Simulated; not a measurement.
# V8H3, r2SCAN +U: a self-consistent calculation at fixed positions

Program: an electronic-structure code (development build), plane waves with its own PAW datasets. The cell is a crystal's, with a point defect. It was generated, and needn't be a real material.

## Input

Lengths are in Å, energies in eV and positions fractional. Keys for the starting density, mixing and convergence are left out.

```yaml
crystal:
  lattice:
    - [4.533239, 2.837634, 0.237293]
    - [4.518962, -2.816408, 0.076047]
    - [0.277857, -0.11829, -4.597871]
  atoms:
    - { symbol: V, position: [0.999072, 0.002346, 0.996453], spin: 2.0 }
    - { symbol: V, position: [0.999597, 0.502661, 0.991469], spin: 2.0 }
    - { symbol: V, position: [0.502377, 0.002022, 0.999497], spin: 2.0 }
    - { symbol: V, position: [0.496797, 0.50988, 0.99875], spin: 2.0 }
    - { symbol: V, position: [0.250212, 0.247222, 0.5025], spin: 2.0 }
    - { symbol: V, position: [0.244271, 0.744431, 0.498753], spin: 2.0 }
    - { symbol: V, position: [0.752195, 0.250143, 0.503431], spin: 2.0 }
    - { symbol: V, position: [0.752123, 0.751129, 0.489298], spin: 2.0 }
    - { symbol: H, position: [0.375934, 0.373545, 0.758338] }
    - { symbol: H, position: [0.371921, 0.877807, 0.755257] }
    - { symbol: H, position: [0.881366, 0.366537, 0.749837] }
kpoints:
  mp_grid: { grid: [4, 4, 4], shift: [0.0, 0.0, 0.5] }
magnetization:
  spin_polarized: true
scf:
  occupations: { method: fermi_dirac }
hamiltonian:
  pseudopotentials: { kind: paw }
  xc: r2scan
  hubbard:
    projectors: all-electron-ortho-atomic
    sites: [{ species: V, l: d, u_eff: 5.25 }]
total_charge: 1
basis:
  ecutwfc: 500
```

## Result

- Free energy: -23370.5292 eV per cell, -2124.5936 eV per atom (its zero depends on the PAW datasets)
- Energy extrapolated to zero smearing: -23370.4944 eV per cell
- Valence electrons: 106
- k-points at the start of the run: 32
- Spin: collinear
- Total spin moment of the cell: about 2.2 μB

Electrons near each atom are the smooth valence density's integral over a sphere (radii in Å: V 1.40, H 0.66). The spheres may overlap, only waves up to 11 Å⁻¹ are summed, and the values aren't ionic charges. The spin moments are the program's own, from other spheres that don't overlap.

| Atom | Electrons | Spin moment, μB |
|---|---|---|
| V 1 | 12.35 | 2.29 |
| V 2 | 12.40 | -1.59 |
| V 3 | 12.41 | -1.60 |
| V 4 | 12.53 | 1.81 |
| V 5 | 12.52 | 1.84 |
| V 6 | 12.37 | -1.68 |
| V 7 | 12.40 | -1.58 |
| V 8 | 12.27 | 2.25 |
| H 9 | 0.84 | 0.04 |
| H 10 | 0.82 | -0.05 |
| H 11 | 0.84 | -0.05 |

Long-wave Fourier components of the smooth valence density, as its integral over the cell times exp(-iG·r), in electrons:

| h k l | d, Å | Re | Im |
|---|---|---|---|
| 1 0 0 | 4.808 | 0.13 | -0.61 |
| 0 1 0 | 4.777 | -0.63 | -0.12 |
| 0 0 1 | 4.599 | 0.15 | 2.83 |
| 1 1 0 | 4.527 | 0.05 | -0.23 |
| 0 1 1 | 3.416 | 1.65 | -0.19 |
| 1 0 -1 | 3.378 | -1.60 | -0.12 |
| 1 0 1 | 3.271 | 0.34 | 0.22 |
| 1 1 1 | 3.269 | 1.16 | -0.27 |
| 0 1 -1 | 3.219 | -1.35 | 1.21 |
| 1 1 -1 | 3.185 | -0.55 | -0.95 |
| 1 -1 0 | 2.824 | -0.67 | 0.61 |
| 2 1 0 | 2.670 | 1.04 | -0.39 |
| 1 2 0 | 2.654 | -1.00 | 0.28 |
| 1 -1 -1 | 2.467 | 0.00 | 1.93 |

This state isn't known to be the ground state.
